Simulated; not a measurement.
# Nb2H4, PBE: a self-consistent calculation at fixed positions

Program: an electronic-structure code (development build), plane waves with its own PAW datasets. The cell is a known structure type with other elements put in, at an estimated volume. It was generated, and needn't be a real material.

## Input

Lengths are in Å, energies in eV and positions fractional. Keys for the starting density, mixing and convergence are left out.

```yaml
crystal:
  lattice:
    - [0.0, 0.0, 4.452033]
    - [2.74639, -2.74639, 2.226017]
    - [2.74639, 2.74639, -2.226017]
  atoms:
    - { symbol: Nb, position: [0.25, 0.0, 0.0] }
    - { symbol: Nb, position: [0.75, 0.0, 0.0] }
    - { symbol: H, position: [0.6543, 0.5, 0.8086] }
    - { symbol: H, position: [0.1543, 0.1914, 0.5] }
    - { symbol: H, position: [0.3457, 0.5, 0.1914] }
    - { symbol: H, position: [0.8457, 0.8086, 0.5] }
kpoints:
  mp_grid: { grid: [5, 5, 5], shift: [0.0, 0.0, 0.0] }
magnetization:
  spin_polarized: false
scf:
  occupations: { method: tetrahedron }
  lower_state_search: "off"
hamiltonian:
  pseudopotentials: { kind: paw }
  xc: pbe
basis:
  ecutwfc: 420
```

## Result

- Free energy: -9162.5336 eV per cell, -1527.0889 eV per atom (its zero depends on the PAW datasets)
- Valence electrons: 30
- k-points at the start of the run: 18
- Spin: not polarised

Electrons near each atom are the smooth valence density's integral over a sphere (radii in Å: Nb 1.40, H 0.66). The spheres may overlap, only waves up to 11 Å⁻¹ are summed, and the values aren't ionic charges.

| Atom | Electrons |
|---|---|
| Nb 1 | 11.87 |
| Nb 2 | 11.87 |
| H 3 | 0.57 |
| H 4 | 0.57 |
| H 5 | 0.57 |
| H 6 | 0.57 |

Long-wave Fourier components of the smooth valence density, as its integral over the cell times exp(-iG·r), in electrons:

| h k l | d, Å | Re | Im |
|---|---|---|---|
| 0 0 1 | 3.884 | 16.2 | 0.00 |
| 0 1 0 | 3.884 | 16.2 | 0.00 |
| 0 1 -1 | 2.746 | 11.6 | 0.00 |
| 0 1 1 | 2.746 | 11.6 | 0.00 |
| 2 1 -1 | 2.226 | -6.44 | 0.00 |
| 1 0 1 | 2.151 | -1.39 | 0.00 |
| 1 1 -2 | 2.151 | -1.39 | 0.00 |
| 1 2 -1 | 2.151 | 1.39 | 0.00 |
| 1 -1 0 | 2.151 | 1.39 | 0.00 |
| 1 -1 -1 | 2.151 | -1.39 | 0.00 |
| 1 0 -2 | 2.151 | 1.39 | 0.00 |
| 1 2 0 | 2.151 | -1.39 | 0.00 |
| 1 1 1 | 2.151 | 1.39 | 0.00 |
| 0 0 2 | 1.942 | 7.68 | 0.00 |

This state isn't known to be the ground state.
